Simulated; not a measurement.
# Ga2Na2As4K4, BLYP: a self-consistent calculation at fixed positions

Program: an electronic-structure code (development build), plane waves with its own PAW datasets. The cell is a known structure type with other elements put in, at an estimated volume. It was generated, and needn't be a real material.

## Input

Lengths are in Å, energies in eV and positions fractional. Keys for the starting density, mixing and convergence are left out.

```yaml
crystal:
  lattice:
    - [0.0, 0.0, 6.480619]
    - [6.695256, 0.0, 0.0]
    - [3.347628, 7.335117, -3.240309]
  atoms:
    - { symbol: Ga, position: [0.75, 0.5, 0.0] }
    - { symbol: Ga, position: [0.25, 0.5, 0.0] }
    - { symbol: Na, position: [0.25, 0.0, 0.0] }
    - { symbol: Na, position: [0.75, 0.0, 0.0] }
    - { symbol: As, position: [0.59198, 0.60648, 0.18396] }
    - { symbol: As, position: [0.40802, 0.39352, 0.81604] }
    - { symbol: As, position: [0.90802, 0.79044, 0.81604] }
    - { symbol: As, position: [0.09198, 0.20956, 0.18396] }
    - { symbol: K, position: [0.82476, 0.41737, 0.64952] }
    - { symbol: K, position: [0.17524, 0.58263, 0.35048] }
    - { symbol: K, position: [0.67524, 0.06689, 0.35048] }
    - { symbol: K, position: [0.32476, 0.93311, 0.64952] }
kpoints:
  mp_grid: { grid: [3, 3, 3], shift: [0.0, 0.0, 0.0] }
magnetization:
  spin_polarized: false
scf:
  occupations: { method: fermi_dirac }
  lower_state_search: "off"
hamiltonian:
  pseudopotentials: { kind: paw }
  xc: blyp
basis:
  ecutwfc: 420
```

## Result

- Free energy: -36211.6711 eV per cell, -3017.6393 eV per atom (its zero depends on the PAW datasets)
- Energy extrapolated to zero smearing: -36211.6701 eV per cell
- Valence electrons: 140
- k-points at the start of the run: 8
- Spin: not polarised

Electrons near each atom are the smooth valence density's integral over a sphere (radii in Å: Ga 1.40, Na 1.40, As 1.40, K 1.40). The spheres may overlap, only waves up to 11 Å⁻¹ are summed, and the values aren't ionic charges.

| Atom | Electrons |
|---|---|
| Ga 1 | 12.17 |
| Ga 2 | 12.17 |
| Na 3 | 8.37 |
| Na 4 | 8.37 |
| As 5 | 14.19 |
| As 6 | 14.19 |
| As 7 | 14.19 |
| As 8 | 14.19 |
| K 9 | 7.84 |
| K 10 | 7.84 |
| K 11 | 7.84 |
| K 12 | 7.84 |

Long-wave Fourier components of the smooth valence density, as its integral over the cell times exp(-iG·r), in electrons:

| h k l | d, Å | Re | Im |
|---|---|---|---|
| 0 0 1 | 7.335 | 44.9 | 0.00 |
| 0 1 0 | 6.091 | -20.9 | 0.00 |
| 0 1 1 | 6.091 | -20.9 | 0.00 |
| 0 1 -1 | 3.949 | -4.34 | 0.00 |
| 0 1 2 | 3.949 | -4.34 | 0.00 |
| 1 1 1 | 3.931 | -21.4 | 0.00 |
| 1 1 -1 | 3.931 | 21.4 | 0.00 |
| 1 -1 0 | 3.931 | 21.4 | 0.00 |
| 1 -1 -2 | 3.931 | -21.4 | 0.00 |
| 0 0 2 | 3.668 | -3.85 | 0.00 |
| 0 2 1 | 3.348 | -23.6 | 0.00 |
| 2 0 -1 | 3.240 | 31.9 | 0.00 |
| 0 2 0 | 3.046 | 30.5 | 0.00 |
| 0 2 2 | 3.046 | 30.5 | 0.00 |

This state isn't known to be the ground state.
